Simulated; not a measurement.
# BrBi2O4Yb, PBE: a self-consistent calculation at fixed positions

Program: an electronic-structure code (development build), plane waves with its own PAW datasets. The cell is a slab in vacuum. It was generated, and needn't be a real material.

## Input

Lengths are in Å, energies in eV and positions fractional. Keys for the starting density, mixing and convergence are left out.

```yaml
crystal:
  lattice:
    - [9.694976, 0.0, 0.0]
    - [-0.020678, -3.762039, 0.0]
    - [0.0, 0.0, 13.817474]
  atoms:
    - { symbol: Br, position: [0.459738, 0.00328, 0.079832] }
    - { symbol: Bi, position: [0.724415, 0.517236, 0.009414] }
    - { symbol: Bi, position: [0.194784, 0.471794, 0.151113] }
    - { symbol: O, position: [0.831046, 0.996396, 0.044229] }
    - { symbol: O, position: [0.757889, 0.502087, 0.16636] }
    - { symbol: O, position: [0.081674, 0.993166, 0.122376] }
    - { symbol: O, position: [0.017503, 0.4778, 0.242724] }
    - { symbol: Yb, position: [0.890349, 0.984131, 0.206976] }
kpoints:
  mp_grid: { grid: [2, 5, 1], shift: [0.5, 0.0, 0.0] }
magnetization:
  spin_polarized: false
scf:
  occupations: { method: fermi_dirac }
  lower_state_search: "off"
hamiltonian:
  pseudopotentials: { kind: paw }
  xc: pbe
basis:
  ecutwfc: 420
```

## Result

- Free energy: -43641.8813 eV per cell, -5455.2352 eV per atom (its zero depends on the PAW datasets)
- Energy extrapolated to zero smearing: -43641.7420 eV per cell
- Valence electrons: 85
- k-points at the start of the run: 5
- Spin: not polarised

Electrons near each atom are the smooth valence density's integral over a sphere (radii in Å: Br 1.40, Bi 1.40, O 0.95, Yb 1.40). The spheres may overlap, only waves up to 11 Å⁻¹ are summed, and the values aren't ionic charges.

| Atom | Electrons |
|---|---|
| Br 1 | 6.03 |
| Bi 2 | 12.72 |
| Bi 3 | 12.74 |
| O 4 | 5.63 |
| O 5 | 5.59 |
| O 6 | 5.65 |
| O 7 | 5.64 |
| Yb 8 | 22.08 |

Long-wave Fourier components of the smooth valence density, as its integral over the cell times exp(-iG·r), in electrons:

| h k l | d, Å | Re | Im |
|---|---|---|---|
| 0 0 1 | 13.818 | 48.3 | -55.3 |
| 1 0 0 | 9.695 | 27.9 | 20.9 |
| 1 0 1 | 7.936 | 14.0 | -13.6 |
| 1 0 -1 | 7.936 | -0.85 | 41.6 |
| 0 0 2 | 6.909 | -10.4 | -44.5 |
| 1 0 2 | 5.626 | -21.9 | -9.41 |
| 1 0 -2 | 5.626 | -24.5 | 19.5 |
| 2 0 0 | 4.847 | -10.7 | 10.7 |
| 0 0 3 | 4.606 | -20.0 | 1.08 |
| 2 0 1 | 4.574 | -2.38 | 0.97 |
| 2 0 -1 | 4.574 | -24.7 | 1.53 |
| 1 0 3 | 4.160 | -26.7 | 23.5 |
| 1 0 -3 | 4.160 | -9.71 | -3.85 |
| 2 0 2 | 3.968 | -9.51 | -4.90 |

This state isn't known to be the ground state.
